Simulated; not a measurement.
# Cu2Br4, PBE +U: a self-consistent calculation at fixed positions

Program: an electronic-structure code (development build), plane waves with its own PAW datasets. The cell matches entry 8101226 of the Crystallography Open Database, at 1.022 times its volume per atom.

## Input

Lengths are in Å, energies in eV and positions fractional. Keys for the starting density, mixing and convergence are left out.

```yaml
crystal:
  lattice:
    - [7.13922108, 1.7499197, -6.1723781]
    - [3.63140323, -1.7499197, 0.0]
    - [0.12358537, 1.7499197, 6.1723781]
  atoms:
    - { symbol: Cu, position: [0.0, 0.0, 0.0], spin: 1.0 }
    - { symbol: Cu, position: [0.5, 0.0, 0.5], spin: 1.0 }
    - { symbol: Br, position: [0.24498, 0.72883, 0.48385] }
    - { symbol: Br, position: [0.74498, 0.72883, 0.98385] }
    - { symbol: Br, position: [0.25502, 0.27117, 0.01615] }
    - { symbol: Br, position: [0.75502, 0.27117, 0.51615] }
kpoints:
  mp_grid: { grid: [3, 6, 4], shift: [0.5, 0.5, 0.5] }
magnetization:
  spin_polarized: true
scf:
  occupations: { method: fermi_dirac }
  lower_state_search: "off"
hamiltonian:
  pseudopotentials: { kind: paw }
  xc: pbe
  hubbard:
    projectors: all-electron-ortho-atomic
    sites: [{ species: Cu, l: d, u_eff: 6.18 }]
basis:
  ecutwfc: 420
```

## Result

- Free energy: -24383.2329 eV per cell, -4063.8721 eV per atom (its zero depends on the PAW datasets)
- Energy extrapolated to zero smearing: -24383.1832 eV per cell
- Valence electrons: 66
- k-points at the start of the run: 36
- Spin: collinear
- Total spin moment of the cell: about 1.4 μB

Electrons near each atom are the smooth valence density's integral over a sphere (radii in Å: Cu 1.40, Br 1.40). The spheres may overlap, only waves up to 11 Å⁻¹ are summed, and the values aren't ionic charges. The spin moments are the program's own, from other spheres that don't overlap.

| Atom | Electrons | Spin moment, μB |
|---|---|---|
| Cu 1 | 18.45 | 0.26 |
| Cu 2 | 18.45 | 0.26 |
| Br 3 | 6.05 | 0.15 |
| Br 4 | 6.05 | 0.15 |
| Br 5 | 6.05 | 0.15 |
| Br 6 | 6.05 | 0.15 |

Long-wave Fourier components of the smooth valence density, as its integral over the cell times exp(-iG·r), in electrons:

| h k l | d, Å | Re | Im |
|---|---|---|---|
| 1 0 -1 | 6.172 | 36.8 | 0.00 |
| 2 1 0 | 3.631 | 34.2 | 0.00 |
| 1 1 1 | 3.157 | 17.8 | 0.00 |
| 3 1 -1 | 3.102 | 41.1 | 0.00 |
| 2 0 -2 | 3.086 | 17.7 | 0.00 |
| 0 1 0 | 3.061 | 27.7 | 0.00 |
| 1 0 1 | 3.061 | 27.7 | 0.00 |
| 1 1 -1 | 3.048 | 17.6 | 0.00 |
| 2 0 0 | 3.048 | 17.6 | 0.00 |
| 1 -1 -1 | 2.513 | 34.1 | 0.00 |
| 0 0 2 | 2.513 | 34.1 | 0.00 |
| 2 1 -2 | 2.492 | 26.4 | 0.00 |
| 3 0 -1 | 2.492 | 26.4 | 0.00 |
| 0 1 2 | 2.375 | 23.4 | 0.00 |

This state isn't known to be the ground state.
